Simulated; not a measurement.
# Pd4Cd2P4, r2SCAN: a self-consistent calculation at fixed positions

Program: an electronic-structure code (development build), plane waves with its own PAW datasets. The cell is a known structure type with other elements put in, at an estimated volume. It was generated, and needn't be a real material.

## Input

Lengths are in Å, energies in eV and positions fractional. Keys for the starting density, mixing and convergence are left out.

```yaml
crystal:
  lattice:
    - [3.026163, 0.0, 0.0]
    - [1.513082, -5.316403, 0.0]
    - [0.0, 0.0, -10.489652]
  atoms:
    - { symbol: Pd, position: [0.22403, 0.55194, 0.75] }
    - { symbol: Pd, position: [0.77597, 0.44806, 0.25] }
    - { symbol: Pd, position: [0.0, 0.0, 0.0] }
    - { symbol: Pd, position: [0.0, 0.0, 0.5] }
    - { symbol: Cd, position: [0.47665, 0.0467, 0.75] }
    - { symbol: Cd, position: [0.52335, 0.9533, 0.25] }
    - { symbol: P, position: [0.20138, 0.59724, 0.95605] }
    - { symbol: P, position: [0.79862, 0.40276, 0.45605] }
    - { symbol: P, position: [0.79862, 0.40276, 0.04395] }
    - { symbol: P, position: [0.20138, 0.59724, 0.54395] }
kpoints:
  mp_grid: { grid: [6, 4, 2], shift: [0.5, 0.0, 0.5] }
magnetization:
  spin_polarized: false
scf:
  occupations: { method: methfessel_paxton, width: 0.2998 }
  lower_state_search: "off"
hamiltonian:
  pseudopotentials: { kind: paw }
  xc: r2scan
basis:
  ecutwfc: 500
```

## Result

- Free energy: -47517.0093 eV per cell, -4751.7009 eV per atom (its zero depends on the PAW datasets)
- Energy extrapolated to zero smearing: -47517.0083 eV per cell
- Valence electrons: 132
- k-points at the start of the run: 12
- Spin: not polarised

Electrons near each atom are the smooth valence density's integral over a sphere (radii in Å: Pd 1.40, Cd 1.40, P 1.39). The spheres may overlap, only waves up to 11 Å⁻¹ are summed, and the values aren't ionic charges.

| Atom | Electrons |
|---|---|
| Pd 1 | 17.67 |
| Pd 2 | 17.67 |
| Pd 3 | 17.62 |
| Pd 4 | 17.62 |
| Cd 5 | 18.67 |
| Cd 6 | 18.67 |
| P 7 | 5.69 |
| P 8 | 5.69 |
| P 9 | 5.69 |
| P 10 | 5.69 |

Long-wave Fourier components of the smooth valence density, as its integral over the cell times exp(-iG·r), in electrons:

| h k l | d, Å | Re | Im |
|---|---|---|---|
| 0 1 0 | 5.316 | 22.9 | 0.00 |
| 0 0 2 | 5.245 | -22.3 | 0.00 |
| 0 1 1 | 4.742 | -1.92 | 0.00 |
| 0 1 -1 | 4.742 | 1.92 | 0.00 |
| 0 1 2 | 3.734 | 16.2 | 0.00 |
| 0 1 -2 | 3.734 | 16.2 | 0.00 |
| 0 1 3 | 2.921 | -3.00 | 0.00 |
| 0 1 -3 | 2.921 | 3.00 | 0.00 |
| 1 1 0 | 2.911 | 2.46 | 0.00 |
| 1 0 0 | 2.911 | 2.46 | 0.00 |
| 1 0 1 | 2.805 | 27.1 | 0.00 |
| 1 0 -1 | 2.805 | -27.1 | 0.00 |
| 1 1 1 | 2.805 | -27.1 | 0.00 |
| 1 1 -1 | 2.805 | 27.1 | 0.00 |

This state isn't known to be the ground state.
